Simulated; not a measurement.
# Bi, a composed functional: a self-consistent calculation at fixed positions

Program: an electronic-structure code (development build), plane waves with its own PAW datasets. The cell is a known structure type with other elements put in, then strained and with its atoms displaced. It was generated, and needn't be a real material.

## Input

Lengths are in Å, energies in eV and positions fractional. Keys for the starting density, mixing and convergence are left out.

```yaml
crystal:
  lattice:
    - [-1.97897, 1.98557, 1.991952]
    - [1.973784, -1.982573, 1.983769]
    - [1.987913, 1.991516, -1.988955]
  atoms:
    - { symbol: Bi, position: [0.143426, 0.021105, 0.049253] }
kpoints:
  mp_grid: { grid: [6, 6, 6], shift: [0.0, 0.5, 0.0] }
magnetization:
  spin_polarized: false
scf:
  occupations: { method: cold, width: 0.0486 }
  lower_state_search: "off"
hamiltonian:
  pseudopotentials: { kind: paw }
  xc: { exchange: { b88: 0.78, pbe: 0.22 }, correlation: pbe }
basis:
  ecutwfc: 420
```

## Result

- Free energy: -12431.1612 eV per cell, -12431.1612 eV per atom (its zero depends on the PAW datasets)
- Energy extrapolated to zero smearing: -12431.1611 eV per cell
- Valence electrons: 15
- k-points at the start of the run: 108
- Spin: not polarised

Electrons near each atom are the smooth valence density's integral over a sphere (radii in Å: Bi 1.40). The spheres may overlap, only waves up to 11 Å⁻¹ are summed, and the values aren't ionic charges.

| Atom | Electrons |
|---|---|
| Bi 1 | 12.73 |

Long-wave Fourier components of the smooth valence density, as its integral over the cell times exp(-iG·r), in electrons:

| h k l | d, Å | Re | Im |
|---|---|---|---|
| 1 0 0 | 2.814 | 4.53 | -5.73 |
| 0 0 1 | 2.813 | 6.95 | -2.22 |
| 1 0 -1 | 2.810 | 6.03 | -4.05 |
| 0 1 -1 | 2.810 | 7.17 | 1.28 |
| 0 1 0 | 2.803 | 7.21 | -0.96 |
| 1 -1 0 | 2.800 | 5.22 | -5.05 |
| 1 -1 1 | 1.988 | 2.04 | -3.80 |
| 1 1 -1 | 1.988 | 3.23 | -2.86 |
| 1 -1 -1 | 1.981 | 3.84 | -1.90 |
| 1 0 1 | 1.625 | 0.98 | -2.60 |
| 0 1 -2 | 1.625 | 2.45 | 1.30 |
| 1 1 -2 | 1.624 | 2.53 | -1.12 |
| 2 0 -1 | 1.623 | 0.21 | -2.76 |
| 1 1 0 | 1.623 | 1.42 | -2.38 |

This state isn't known to be the ground state.
